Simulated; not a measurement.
# Y2Ge2Al2, LDA with spin-orbit coupling: a self-consistent calculation at fixed positions

Program: an electronic-structure code (development build), plane waves with its own PAW datasets. The cell is strained, with displaced atoms. It was generated, and needn't be a real material.

## Input

Lengths are in Å, energies in eV and positions fractional. Keys for the starting density, mixing and convergence are left out.

```yaml
crystal:
  lattice:
    - [4.089905, -0.066362, -0.0827]
    - [2.130477, -5.369272, -0.014423]
    - [0.117701, 0.029737, -5.846136]
  atoms:
    - { symbol: "Y", position: [0.272712, 0.397235, 0.779279] }
    - { symbol: "Y", position: [0.691177, 0.618883, 0.247962] }
    - { symbol: Ge, position: [0.574441, 0.81094, 0.747601] }
    - { symbol: Ge, position: [0.367139, 0.192912, 0.261256] }
    - { symbol: Al, position: [0.987357, 0.013855, 0.009447] }
    - { symbol: Al, position: [0.038047, 0.972037, 0.499613] }
kpoints:
  mp_grid: { grid: [5, 4, 3], shift: [0.0, 0.5, 0.5] }
magnetization:
  noncollinear: true
  spin_orbit: true
scf:
  occupations: { method: fermi_dirac }
hamiltonian:
  pseudopotentials: { kind: paw_fr }
  xc: lda
basis:
  ecutwfc: 420
```

## Result

- Free energy: -16953.7576 eV per cell, -2825.6263 eV per atom (its zero depends on the PAW datasets)
- Energy extrapolated to zero smearing: -16953.7304 eV per cell
- Valence electrons: 56
- k-points at the start of the run: 30
- Spin: spinor wavefunctions, with every site's spin moment under 0.01 μB

Electrons near each atom are the smooth valence density's integral over a sphere (radii in Å: Y 1.40, Ge 1.40, Al 1.40). The spheres may overlap, only waves up to 11 Å⁻¹ are summed, and the values aren't ionic charges.

| Atom | Electrons |
|---|---|
| Y 1 | 8.89 |
| Y 2 | 8.91 |
| Ge 3 | 13.12 |
| Ge 4 | 13.11 |
| Al 5 | 2.08 |
| Al 6 | 2.12 |

Long-wave Fourier components of the smooth valence density, as its integral over the cell times exp(-iG·r), in electrons:

| h k l | d, Å | Re | Im |
|---|---|---|---|
| 0 0 1 | 5.842 | 0.64 | -0.25 |
| 0 1 0 | 5.334 | -0.34 | 0.71 |
| 0 1 -1 | 3.961 | 10.6 | -0.27 |
| 0 1 1 | 3.917 | -13.3 | -0.60 |
| 1 1 0 | 3.858 | -22.1 | -3.68 |
| 1 0 0 | 3.775 | -18.3 | -3.73 |
| 1 1 1 | 3.271 | 0.48 | 1.88 |
| 1 0 1 | 3.232 | -0.85 | -1.32 |
| 1 1 -1 | 3.170 | -0.15 | -0.44 |
| 1 0 -1 | 3.112 | 1.99 | 0.80 |
| 0 0 2 | 2.921 | -27.9 | 2.72 |
| 1 2 0 | 2.727 | 12.2 | 0.62 |
| 0 2 0 | 2.667 | -11.4 | 0.22 |
| 1 -1 0 | 2.640 | 12.4 | 2.08 |

This state isn't known to be the ground state.
